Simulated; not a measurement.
# KCl, r2SCAN: a self-consistent calculation at fixed positions

Program: an electronic-structure code (development build), plane waves with its own PAW datasets. The cell matches entry 9003137 of the Crystallography Open Database, at 0.992 times its volume per atom.

## Input

Lengths are in Å, energies in eV and positions fractional. Keys for the starting density, mixing and convergence are left out.

```yaml
crystal:
  lattice:
    - [0.0, 3.22306402, 3.22306402]
    - [3.22306402, 0.0, 3.22306402]
    - [3.22306402, 3.22306402, 0.0]
  atoms:
    - { symbol: K, position: [0.0, 0.0, 0.0] }
    - { symbol: Cl, position: [0.5, 0.5, 0.5] }
kpoints:
  mp_grid: { grid: [5, 5, 5], shift: [0.0, 0.0, 0.0] }
magnetization:
  spin_polarized: false
scf:
  occupations: { method: gaussian, width: 0.0183 }
  lower_state_search: "off"
hamiltonian:
  pseudopotentials: { kind: paw }
  xc: r2scan
basis:
  ecutwfc: 500
```

## Result

- Free energy: -2630.4551 eV per cell, -1315.2275 eV per atom (its zero depends on the PAW datasets)
- Energy extrapolated to zero smearing: -2630.4551 eV per cell
- Valence electrons: 16
- k-points at the start of the run: 10
- Spin: not polarised

Electrons near each atom are the smooth valence density's integral over a sphere (radii in Å: K 1.40, Cl 1.28). The spheres may overlap, only waves up to 11 Å⁻¹ are summed, and the values aren't ionic charges.

| Atom | Electrons |
|---|---|
| K 1 | 7.81 |
| Cl 2 | 6.22 |

Long-wave Fourier components of the smooth valence density, as its integral over the cell times exp(-iG·r), in electrons:

| h k l | d, Å | Re | Im |
|---|---|---|---|
| 0 1 0 | 3.722 | 1.34 | 0.00 |
| 1 0 0 | 3.722 | 1.34 | 0.00 |
| 0 0 1 | 3.722 | 1.34 | 0.00 |
| 1 1 1 | 3.722 | 1.34 | 0.00 |
| 0 1 1 | 3.223 | 9.31 | 0.00 |
| 1 0 1 | 3.223 | 9.31 | 0.00 |
| 1 1 0 | 3.223 | 9.31 | 0.00 |
| 0 1 -1 | 2.279 | 5.70 | 0.00 |
| 1 0 -1 | 2.279 | 5.70 | 0.00 |
| 1 2 1 | 2.279 | 5.70 | 0.00 |
| 1 -1 0 | 2.279 | 5.70 | 0.00 |
| 2 1 1 | 2.279 | 5.70 | 0.00 |
| 1 1 2 | 2.279 | 5.70 | 0.00 |
| 0 1 2 | 1.944 | 1.60 | 0.00 |

This state isn't known to be the ground state.
